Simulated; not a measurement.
# Ge2, a composed functional: a self-consistent calculation at fixed positions

Program: an electronic-structure code (development build), plane waves with its own PAW datasets. The cell is a known structure type with other elements put in, then strained and with its atoms displaced. It was generated, and needn't be a real material.

## Input

Lengths are in Å, energies in eV and positions fractional. Keys for the starting density, mixing and convergence are left out.

```yaml
crystal:
  lattice:
    - [1.786311, 3.127669, -0.005941]
    - [-1.795057, 3.132718, -0.010748]
    - [0.00741, -2.095806, 3.419017]
  atoms:
    - { symbol: Ge, position: [0.213354, 0.219155, 0.637975] }
    - { symbol: Ge, position: [0.815265, 0.731822, 0.30854] }
kpoints:
  mp_grid: { grid: [6, 6, 5], shift: [0.5, 0.0, 0.5] }
magnetization:
  spin_polarized: false
scf:
  occupations: { method: fermi_dirac }
  lower_state_search: "off"
hamiltonian:
  pseudopotentials: { kind: paw }
  xc: { exchange: { slater: 0.34, rpbe: 0.66 }, correlation: lda }
basis:
  ecutwfc: 420
```

## Result

- Free energy: -8589.3205 eV per cell, -4294.6602 eV per atom (its zero depends on the PAW datasets)
- Energy extrapolated to zero smearing: -8589.2999 eV per cell
- Valence electrons: 28
- k-points at the start of the run: 90
- Spin: not polarised

Electrons near each atom are the smooth valence density's integral over a sphere (radii in Å: Ge 1.40). The spheres may overlap, only waves up to 11 Å⁻¹ are summed, and the values aren't ionic charges.

| Atom | Electrons |
|---|---|
| Ge 1 | 13.15 |
| Ge 2 | 13.15 |

Long-wave Fourier components of the smooth valence density, as its integral over the cell times exp(-iG·r), in electrons:

| h k l | d, Å | Re | Im |
|---|---|---|---|
| 0 0 1 | 3.413 | -10.5 | -1.78 |
| 1 1 -1 | 2.998 | 3.39 | -0.35 |
| 0 1 0 | 2.974 | 0.77 | 0.12 |
| 1 0 0 | 2.971 | 6.07 | -0.55 |
| 0 1 -1 | 2.665 | -15.8 | 0.22 |
| 1 1 0 | 2.664 | -16.8 | -1.08 |
| 1 0 -1 | 2.655 | -17.0 | 4.48 |
| 1 1 -2 | 1.987 | 10.6 | -2.94 |
| 1 0 1 | 1.975 | 9.41 | 0.74 |
| 0 1 1 | 1.972 | 11.5 | 3.82 |
| 1 2 -1 | 1.805 | 13.1 | 0.66 |
| 2 1 -1 | 1.801 | 13.0 | -2.54 |
| 1 -1 0 | 1.791 | 12.3 | -3.07 |
| 0 1 -2 | 1.715 | 10.8 | -1.99 |

This state isn't known to be the ground state.
